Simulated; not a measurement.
# Ni2C2Fe, a composed functional: a self-consistent calculation at fixed positions

Program: an electronic-structure code (development build), plane waves with its own PAW datasets. The cell is a known structure type with other elements put in, at an estimated volume. It was generated, and needn't be a real material.

## Input

Lengths are in Å, energies in eV and positions fractional. Keys for the starting density, mixing and convergence are left out.

```yaml
crystal:
  lattice:
    - [0.0, 3.169583, 0.0]
    - [3.169583, 0.0, 0.0]
    - [1.584791, 1.584791, -3.806788]
  atoms:
    - { symbol: Ni, position: [0.75, 0.25, 0.5] }
    - { symbol: Ni, position: [0.25, 0.75, 0.5] }
    - { symbol: C, position: [0.375, 0.375, 0.25] }
    - { symbol: C, position: [0.625, 0.625, 0.75] }
    - { symbol: Fe, position: [0.0, 0.0, 0.0] }
kpoints:
  mp_grid: { grid: [4, 4, 3], shift: [0, 0, 0] }
magnetization:
  spin_polarized: false
scf:
  occupations: { method: fermi_dirac, width: 0.1148 }
hamiltonian:
  pseudopotentials: { kind: paw }
  xc: { exchange: pbe, correlation: pbe, exx: { coeff: 0.291 } }
basis:
  ecutwfc: 420
```

## Result

The hybrid ran on the mesh above. Its free energy and density were then corrected to a 6×6×5 mesh, by adding the change that a PBE run showed between the two meshes.

- Free energy: -16648.8188 eV per cell, -3329.7638 eV per atom (its zero depends on the PAW datasets)
- Valence electrons: 60
- k-points at the start of the run: 17
- Spin: not polarised

Electrons near each atom are the smooth valence density's integral over a sphere (radii in Å: Ni 1.38, C 1.06, Fe 1.40). The spheres may overlap, only waves up to 11 Å⁻¹ are summed, and the values aren't ionic charges.

| Atom | Electrons |
|---|---|
| Ni 1 | 19.82 |
| Ni 2 | 19.82 |
| C 3 | 4.13 |
| C 4 | 4.13 |
| Fe 5 | 16.01 |

Long-wave Fourier components of the smooth valence density, as its integral over the cell times exp(-iG·r), in electrons:

| h k l | d, Å | Re | Im |
|---|---|---|---|
| 0 0 1 | 3.807 | -17.2 | 0.00 |
| 0 1 0 | 2.926 | 8.22 | 0.00 |
| 0 1 1 | 2.926 | 8.23 | 0.00 |
| 1 0 0 | 2.926 | 8.22 | 0.00 |
| 1 0 1 | 2.926 | 8.23 | 0.00 |
| 1 -1 0 | 2.241 | -10.7 | 0.00 |
| 1 1 1 | 2.241 | -10.7 | 0.00 |
| 0 1 2 | 1.981 | 10.0 | 0.00 |
| 0 1 -1 | 1.981 | 10.0 | 0.00 |
| 1 0 2 | 1.981 | 10.0 | 0.00 |
| 1 0 -1 | 1.981 | 10.0 | 0.00 |
| 1 1 0 | 1.931 | 28.4 | 0.00 |
| 1 -1 1 | 1.931 | 28.5 | 0.00 |
| 1 -1 -1 | 1.931 | 28.5 | 0.00 |

This state isn't known to be the ground state.
